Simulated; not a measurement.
# N4B2Eu6, PBE: a self-consistent calculation at fixed positions

Program: an electronic-structure code (development build), plane waves with its own PAW datasets. The cell is a known structure type with other elements put in, then strained and with its atoms displaced. It was generated, and needn't be a real material.

## Input

Lengths are in Å, energies in eV and positions fractional. Keys for the starting density, mixing and convergence are left out.

```yaml
crystal:
  lattice:
    - [6.024143, 0.021265, -0.000974]
    - [0.021265, 6.028699, -0.004386]
    - [-0.001103, -0.004968, 6.871979]
  atoms:
    - { symbol: "N", position: [0.198364, 0.200585, 0.000398] }
    - { symbol: "N", position: [0.301309, 0.699988, 0.504307] }
    - { symbol: "N", position: [0.792976, 0.801306, 0.002357] }
    - { symbol: "N", position: [0.698282, 0.306819, 0.510754] }
    - { symbol: B, position: [0.987076, 0.005981, 0.997061] }
    - { symbol: B, position: [0.50045, 0.501435, 0.501231] }
    - { symbol: Eu, position: [0.005429, 0.001977, 0.498879] }
    - { symbol: Eu, position: [0.503126, 0.504021, 0.009149] }
    - { symbol: Eu, position: [0.999729, 0.507687, 0.23877] }
    - { symbol: Eu, position: [0.011288, 0.501639, 0.747982] }
    - { symbol: Eu, position: [0.500702, 0.001663, 0.262424] }
    - { symbol: Eu, position: [0.485674, 0.999929, 0.748377] }
kpoints:
  mp_grid: { grid: [3, 3, 3], shift: [0.0, 0.5, 0.0] }
magnetization:
  spin_polarized: false
scf:
  occupations: { method: fermi_dirac, width: 0.0152 }
  lower_state_search: "off"
hamiltonian:
  pseudopotentials: { kind: paw }
  xc: pbe
basis:
  ecutwfc: 420
```

## Result

- Free energy: -54407.0900 eV per cell, -4533.9242 eV per atom (its zero depends on the PAW datasets)
- Energy extrapolated to zero smearing: -54407.0447 eV per cell
- Valence electrons: 128
- k-points at the start of the run: 14
- Spin: not polarised

Electrons near each atom are the smooth valence density's integral over a sphere (radii in Å: N 1.02, B 1.15, Eu 1.40). The spheres may overlap, only waves up to 11 Å⁻¹ are summed, and the values aren't ionic charges.

| Atom | Electrons |
|---|---|
| N 1 | 4.64 |
| N 2 | 4.69 |
| N 3 | 4.66 |
| N 4 | 4.67 |
| B 5 | 2.55 |
| B 6 | 2.67 |
| Eu 7 | 14.84 |
| Eu 8 | 14.84 |
| Eu 9 | 14.77 |
| Eu 10 | 14.76 |
| Eu 11 | 14.76 |
| Eu 12 | 14.76 |

Long-wave Fourier components of the smooth valence density, as its integral over the cell times exp(-iG·r), in electrons:

| h k l | d, Å | Re | Im |
|---|---|---|---|
| 0 0 1 | 6.872 | -0.46 | -0.46 |
| 0 1 0 | 6.029 | -0.13 | 0.85 |
| 1 0 0 | 6.024 | -0.21 | -2.16 |
| 0 1 -1 | 4.535 | -18.5 | -0.17 |
| 1 0 -1 | 4.531 | -16.4 | 0.40 |
| 1 0 1 | 4.529 | -12.3 | 1.52 |
| 0 1 1 | 4.529 | -17.3 | 0.90 |
| 1 1 0 | 4.276 | -19.4 | -0.75 |
| 1 -1 0 | 4.246 | -19.1 | -0.88 |
| 1 1 -1 | 3.633 | -14.5 | 0.38 |
| 1 1 1 | 3.629 | -12.9 | -0.08 |
| 1 -1 1 | 3.614 | 13.9 | -0.20 |
| 1 -1 -1 | 3.611 | 14.3 | 1.96 |
| 0 0 2 | 3.436 | -3.00 | -2.22 |

A later search on this cell and these settings reached a state 1.4 meV per atom lower, so the state above isn't the ground state.
